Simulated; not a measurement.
# Sr6Si4N4, r2SCAN: a self-consistent calculation at fixed positions

Program: an electronic-structure code (development build), plane waves with its own PAW datasets. The cell is a known structure type with other elements put in, at an estimated volume. It was generated, and needn't be a real material.

## Input

Lengths are in Å, energies in eV and positions fractional. Keys for the starting density, mixing and convergence are left out.

```yaml
crystal:
  lattice:
    - [8.859491, 0.0, 0.0]
    - [0.0, 3.808836, 0.0]
    - [-3.609399, 0.0, 8.748394]
  atoms:
    - { symbol: Sr, position: [0.3165, 0.25, 0.9442] }
    - { symbol: Sr, position: [0.6835, 0.75, 0.0558] }
    - { symbol: Sr, position: [0.5202, 0.25, 0.6701] }
    - { symbol: Sr, position: [0.4798, 0.75, 0.3299] }
    - { symbol: Sr, position: [0.1175, 0.25, 0.3522] }
    - { symbol: Sr, position: [0.8825, 0.75, 0.6478] }
    - { symbol: Si, position: [0.758, 0.25, 0.3485] }
    - { symbol: Si, position: [0.242, 0.75, 0.6515] }
    - { symbol: Si, position: [0.9155, 0.25, 0.9441] }
    - { symbol: Si, position: [0.0845, 0.75, 0.0559] }
    - { symbol: "N", position: [0.6804, 0.25, 0.5108] }
    - { symbol: "N", position: [0.3196, 0.75, 0.4892] }
    - { symbol: "N", position: [0.5733, 0.25, 0.1784] }
    - { symbol: "N", position: [0.4267, 0.75, 0.8216] }
kpoints:
  mp_grid: { grid: [3, 5, 2], shift: [0.5, 0.0, 0.5] }
magnetization:
  spin_polarized: false
scf:
  occupations: { method: gaussian, width: 0.0109 }
  lower_state_search: "off"
hamiltonian:
  pseudopotentials: { kind: paw }
  xc: r2scan
basis:
  ecutwfc: 500
```

## Result

- Free energy: -25437.9401 eV per cell, -1816.9957 eV per atom (its zero depends on the PAW datasets)
- Energy extrapolated to zero smearing: -25437.9397 eV per cell
- Valence electrons: 96
- k-points at the start of the run: 9
- Spin: not polarised

Electrons near each atom are the smooth valence density's integral over a sphere (radii in Å: Sr 1.40, Si 1.40, N 1.02). The spheres may overlap, only waves up to 11 Å⁻¹ are summed, and the values aren't ionic charges.

| Atom | Electrons |
|---|---|
| Sr 1 | 8.14 |
| Sr 2 | 8.14 |
| Sr 3 | 8.17 |
| Sr 4 | 8.17 |
| Sr 5 | 8.09 |
| Sr 6 | 8.09 |
| Si 7 | 3.92 |
| Si 8 | 3.92 |
| Si 9 | 3.32 |
| Si 10 | 3.32 |
| N 11 | 4.85 |
| N 12 | 4.85 |
| N 13 | 4.91 |
| N 14 | 4.91 |

Long-wave Fourier components of the smooth valence density, as its integral over the cell times exp(-iG·r), in electrons:

| h k l | d, Å | Re | Im |
|---|---|---|---|
| 0 0 1 | 8.748 | -5.44 | 0.00 |
| 1 0 0 | 8.190 | -18.1 | 0.00 |
| 1 0 -1 | 7.596 | -2.13 | 0.00 |
| 1 0 1 | 5.088 | 0.92 | 0.00 |
| 1 0 -2 | 4.669 | -12.1 | 0.00 |
| 2 0 -1 | 4.410 | 15.1 | 0.00 |
| 0 0 2 | 4.374 | 4.70 | 0.00 |
| 2 0 0 | 4.095 | 2.85 | 0.00 |
| 2 0 -2 | 3.798 | -12.8 | 0.00 |
| 0 1 1 | 3.492 | -3.08 | 0.00 |
| 0 1 -1 | 3.492 | 3.08 | 0.00 |
| 1 1 0 | 3.454 | -0.50 | 0.00 |
| 1 -1 0 | 3.454 | 0.50 | 0.00 |
| 1 1 -1 | 3.405 | -0.87 | 0.00 |

This state isn't known to be the ground state.
